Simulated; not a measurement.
# CsHg, PBE: a self-consistent calculation at fixed positions

Program: an electronic-structure code (development build), plane waves with its own PAW datasets. The cell is a crystal's, with a point defect. It was generated, and needn't be a real material.

## Input

Lengths are in Å, energies in eV and positions fractional. Keys for the starting density, mixing and convergence are left out.

```yaml
crystal:
  lattice:
    - [4.166024, -0.052228, 0.008583]
    - [-0.052228, 4.171002, 0.006305]
    - [0.008583, 0.006305, 4.092634]
  atoms:
    - { symbol: Cs, position: [0.54939, 0.492735, 0.512341] }
    - { symbol: Hg, position: [0.019181, 0.988114, 0.021375] }
kpoints:
  mp_grid: { grid: [4, 4, 5], shift: [0.5, 0.5, 0.0] }
magnetization:
  spin_polarized: false
scf:
  occupations: { method: fermi_dirac, width: 0.0546 }
  lower_state_search: "off"
hamiltonian:
  pseudopotentials: { kind: paw }
  xc: pbe
basis:
  ecutwfc: 420
```

## Result

- Free energy: -19484.3081 eV per cell, -9742.1541 eV per atom (its zero depends on the PAW datasets)
- Energy extrapolated to zero smearing: -19484.3001 eV per cell
- Valence electrons: 29
- k-points at the start of the run: 40
- Spin: not polarised

Electrons near each atom are the smooth valence density's integral over a sphere (radii in Å: Cs 1.40, Hg 1.40). The spheres may overlap, only waves up to 11 Å⁻¹ are summed, and the values aren't ionic charges.

| Atom | Electrons |
|---|---|
| Cs 1 | 6.71 |
| Hg 2 | 18.57 |

Long-wave Fourier components of the smooth valence density, as its integral over the cell times exp(-iG·r), in electrons:

| h k l | d, Å | Re | Im |
|---|---|---|---|
| 0 1 0 | 4.170 | 10.6 | 0.94 |
| 1 0 0 | 4.165 | 10.8 | -0.38 |
| 0 0 1 | 4.093 | 10.4 | -1.68 |
| 1 -1 0 | 2.985 | 15.0 | -3.43 |
| 0 1 1 | 2.925 | 15.0 | -0.82 |
| 1 0 1 | 2.925 | 14.4 | -4.14 |
| 0 1 -1 | 2.916 | 14.7 | 2.88 |
| 1 0 -1 | 2.913 | 14.9 | -0.47 |
| 1 1 0 | 2.911 | 14.9 | -1.28 |
| 1 -1 1 | 2.412 | 7.98 | -2.54 |
| 1 -1 -1 | 2.410 | 8.40 | -0.15 |
| 1 1 1 | 2.378 | 8.21 | -1.23 |
| 1 1 -1 | 2.366 | 8.24 | 1.16 |
| 0 2 0 | 2.085 | 8.99 | 1.31 |

This state isn't known to be the ground state.
